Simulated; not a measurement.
# Re2Ga2B2, PBE0: a self-consistent calculation at fixed positions

Program: an electronic-structure code (development build), plane waves with its own PAW datasets. The cell is a known structure type with other elements put in, at an estimated volume. It was generated, and needn't be a real material.

## Input

Lengths are in Å, energies in eV and positions fractional. Keys for the starting density, mixing and convergence are left out.

```yaml
crystal:
  lattice:
    - [2.974472, 0.0, 0.0]
    - [0.0, 2.974472, 0.0]
    - [0.0, 0.0, 7.499967]
  atoms:
    - { symbol: Re, position: [0.75, 0.75, 0.73063] }
    - { symbol: Re, position: [0.25, 0.25, 0.26937] }
    - { symbol: Ga, position: [0.25, 0.25, 0.9146] }
    - { symbol: Ga, position: [0.75, 0.75, 0.0854] }
    - { symbol: B, position: [0.75, 0.75, 0.4152] }
    - { symbol: B, position: [0.25, 0.25, 0.5848] }
kpoints:
  mp_grid: { grid: [4, 4, 2], shift: [0, 0, 0] }
magnetization:
  spin_polarized: false
scf:
  occupations: { method: gaussian, width: 0.092 }
hamiltonian:
  pseudopotentials: { kind: paw }
  xc: pbe0
basis:
  ecutwfc: 420
```

## Result

The hybrid ran on the mesh above. Its free energy and density were then corrected to a 6×6×3 mesh, by adding the change that a PBE run showed between the two meshes.

- Free energy: -29609.4167 eV per cell, -4934.9028 eV per atom (its zero depends on the PAW datasets)
- Valence electrons: 62
- k-points at the start of the run: 12
- Spin: not polarised

Electrons near each atom are the smooth valence density's integral over a sphere (radii in Å: Re 1.40, Ga 1.40, B 1.15). The spheres may overlap, only waves up to 11 Å⁻¹ are summed, and the values aren't ionic charges.

| Atom | Electrons |
|---|---|
| Re 1 | 14.15 |
| Re 2 | 14.15 |
| Ga 3 | 13.12 |
| Ga 4 | 13.12 |
| B 5 | 2.71 |
| B 6 | 2.71 |

Long-wave Fourier components of the smooth valence density, as its integral over the cell times exp(-iG·r), in electrons:

| h k l | d, Å | Re | Im |
|---|---|---|---|
| 0 0 1 | 7.500 | 13.0 | 0.00 |
| 0 0 2 | 3.750 | -8.13 | 0.00 |
| 0 1 1 | 2.765 | -4.83 | 0.00 |
| 0 1 -1 | 2.765 | 4.83 | 0.00 |
| 1 0 1 | 2.765 | -4.83 | 0.00 |
| 1 0 -1 | 2.765 | 4.83 | 0.00 |
| 0 0 3 | 2.500 | 4.04 | 0.00 |
| 0 1 2 | 2.330 | 15.1 | 0.00 |
| 0 1 -2 | 2.330 | -15.1 | 0.00 |
| 1 0 2 | 2.330 | 15.1 | 0.00 |
| 1 0 -2 | 2.330 | -15.1 | 0.00 |
| 1 1 0 | 2.103 | -25.3 | 0.00 |
| 1 -1 0 | 2.103 | 25.3 | 0.00 |
| 1 1 1 | 2.025 | -10.2 | 0.00 |

This state isn't known to be the ground state.
